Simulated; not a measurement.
# BaMoP2O8, PBE: a self-consistent calculation at fixed positions

Program: an electronic-structure code (development build), plane waves with its own PAW datasets. The cell is strained, with displaced atoms. It was generated, and needn't be a real material.

## Input

Lengths are in Å, energies in eV and positions fractional. Keys for the starting density, mixing and convergence are left out.

```yaml
crystal:
  lattice:
    - [4.047343, 2.628673, 0.015171]
    - [4.045027, -2.625069, 0.016327]
    - [0.611755, 0.001993, -7.763623]
  atoms:
    - { symbol: Ba, position: [0.005927, 0.99353, 0.001325] }
    - { symbol: Mo, position: [0.993075, 0.004895, 0.502662] }
    - { symbol: P, position: [0.648093, 0.625334, 0.700514] }
    - { symbol: P, position: [0.3705, 0.374065, 0.279926] }
    - { symbol: O, position: [0.269698, 0.756858, 0.691728] }
    - { symbol: O, position: [0.228551, 0.700402, 0.316543] }
    - { symbol: O, position: [0.717511, 0.259554, 0.304684] }
    - { symbol: O, position: [0.770124, 0.281899, 0.683763] }
    - { symbol: O, position: [0.755949, 0.759662, 0.573068] }
    - { symbol: O, position: [0.262992, 0.215027, 0.433846] }
    - { symbol: O, position: [0.675741, 0.68041, 0.899435] }
    - { symbol: O, position: [0.297321, 0.32484, 0.117973] }
kpoints:
  mp_grid: { grid: [4, 4, 3], shift: [0.0, 0.0, 0.0] }
magnetization:
  spin_polarized: false
scf:
  occupations: { method: fermi_dirac }
  lower_state_search: "off"
hamiltonian:
  pseudopotentials: { kind: paw }
  xc: pbe
basis:
  ecutwfc: 420
```

## Result

- Free energy: -16962.0961 eV per cell, -1413.5080 eV per atom (its zero depends on the PAW datasets)
- Energy extrapolated to zero smearing: -16961.9561 eV per cell
- Valence electrons: 82
- k-points at the start of the run: 26
- Spin: not polarised

Electrons near each atom are the smooth valence density's integral over a sphere (radii in Å: Ba 1.40, Mo 1.40, P 1.39, O 0.95). The spheres may overlap, only waves up to 11 Å⁻¹ are summed, and the values aren't ionic charges.

| Atom | Electrons |
|---|---|
| Ba 1 | 7.33 |
| Mo 2 | 13.06 |
| P 3 | 10.06 |
| P 4 | 10.84 |
| O 5 | 5.81 |
| O 6 | 6.01 |
| O 7 | 5.91 |
| O 8 | 5.98 |
| O 9 | 6.18 |
| O 10 | 5.92 |
| O 11 | 5.78 |
| O 12 | 6.05 |

Long-wave Fourier components of the smooth valence density, as its integral over the cell times exp(-iG·r), in electrons:

| h k l | d, Å | Re | Im |
|---|---|---|---|
| 0 0 1 | 7.766 | -16.5 | -0.30 |
| 1 0 0 | 4.405 | 7.69 | -0.03 |
| 0 1 0 | 4.401 | 5.89 | -0.03 |
| 1 1 0 | 4.035 | 16.9 | -0.06 |
| 1 0 1 | 3.901 | -20.0 | 0.09 |
| 0 1 1 | 3.897 | -21.2 | 1.77 |
| 0 0 2 | 3.883 | 4.16 | -1.53 |
| 1 0 -1 | 3.765 | 7.17 | -1.08 |
| 0 1 -1 | 3.764 | 6.55 | -0.53 |
| 1 1 1 | 3.695 | 5.81 | -0.02 |
| 1 1 -1 | 3.476 | -20.1 | -0.83 |
| 1 0 2 | 2.974 | 12.6 | -0.67 |
| 0 1 2 | 2.972 | 13.5 | 0.90 |
| 1 1 2 | 2.909 | -5.54 | -0.90 |

This state isn't known to be the ground state.
